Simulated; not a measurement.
# P8Pr6Ir2, PBE: a self-consistent calculation at fixed positions

Program: an electronic-structure code (development build), plane waves with its own PAW datasets. The cell is a known structure type with other elements put in, then strained and with its atoms displaced. It was generated, and needn't be a real material.

## Input

Lengths are in Å, energies in eV and positions fractional. Keys for the starting density, mixing and convergence are left out.

```yaml
crystal:
  lattice:
    - [6.610268, 0.012852, -0.086374]
    - [3.291086, -7.310248, -0.112866]
    - [1.833058, -0.058071, -6.459856]
  atoms:
    - { symbol: P, position: [0.292664, 0.256797, 0.922655] }
    - { symbol: P, position: [0.447076, 0.254888, 0.084064] }
    - { symbol: P, position: [0.709668, 0.743254, 0.08023] }
    - { symbol: P, position: [0.545852, 0.737646, 0.923705] }
    - { symbol: P, position: [0.039576, 0.748201, 0.423049] }
    - { symbol: P, position: [0.208316, 0.741144, 0.581672] }
    - { symbol: P, position: [0.955277, 0.254684, 0.580955] }
    - { symbol: P, position: [0.791322, 0.25631, 0.420039] }
    - { symbol: Pr, position: [0.191734, 0.624818, 0.998129] }
    - { symbol: Pr, position: [0.808891, 0.376086, 0.000788] }
    - { symbol: Pr, position: [0.306827, 0.383119, 0.49331] }
    - { symbol: Pr, position: [0.694312, 0.617243, 0.499082] }
    - { symbol: Pr, position: [0.754684, 0.003198, 0.769427] }
    - { symbol: Pr, position: [0.241813, 0.998223, 0.239049] }
    - { symbol: Ir, position: [0.265165, 0.999465, 0.730006] }
    - { symbol: Ir, position: [0.721749, 0.003205, 0.275265] }
kpoints:
  mp_grid: { grid: [3, 3, 3], shift: [0.5, 0.0, 0.5] }
magnetization:
  spin_polarized: false
scf:
  occupations: { method: fermi_dirac }
  lower_state_search: "off"
hamiltonian:
  pseudopotentials: { kind: paw }
  xc: pbe
basis:
  ecutwfc: 420
```

## Result

- Free energy: -71525.9020 eV per cell, -4470.3689 eV per atom (its zero depends on the PAW datasets)
- Energy extrapolated to zero smearing: -71524.8073 eV per cell
- Valence electrons: 152
- k-points at the start of the run: 14
- Spin: not polarised

Electrons near each atom are the smooth valence density's integral over a sphere (radii in Å: P 1.39, Pr 1.40, Ir 1.40). The spheres may overlap, only waves up to 11 Å⁻¹ are summed, and the values aren't ionic charges.

| Atom | Electrons |
|---|---|
| P 1 | 5.62 |
| P 2 | 5.68 |
| P 3 | 5.56 |
| P 4 | 5.57 |
| P 5 | 5.57 |
| P 6 | 5.56 |
| P 7 | 5.58 |
| P 8 | 5.55 |
| Pr 9 | 10.58 |
| Pr 10 | 10.58 |
| Pr 11 | 10.58 |
| Pr 12 | 10.58 |
| Pr 13 | 10.59 |
| Pr 14 | 10.59 |
| Ir 15 | 15.80 |
| Ir 16 | 15.82 |

Long-wave Fourier components of the smooth valence density, as its integral over the cell times exp(-iG·r), in electrons:

| h k l | d, Å | Re | Im |
|---|---|---|---|
| 0 1 0 | 7.316 | 19.6 | -0.31 |
| 0 0 1 | 6.434 | -2.21 | -0.53 |
| 1 0 0 | 5.833 | -2.80 | -0.17 |
| 1 1 0 | 5.795 | -2.02 | -0.07 |
| 1 1 1 | 5.031 | 13.8 | 1.08 |
| 1 0 1 | 5.004 | 12.0 | 1.07 |
| 0 1 1 | 4.878 | -2.23 | 0.23 |
| 0 1 -1 | 4.786 | -1.26 | -0.11 |
| 1 -1 0 | 3.882 | -3.24 | -0.28 |
| 1 0 -1 | 3.859 | -12.6 | -1.29 |
| 1 2 0 | 3.848 | -2.18 | 0.31 |
| 1 1 -1 | 3.825 | -11.5 | -1.25 |
| 0 2 0 | 3.658 | 18.9 | -0.78 |
| 1 2 1 | 3.616 | -8.16 | 0.51 |

This state isn't known to be the ground state.
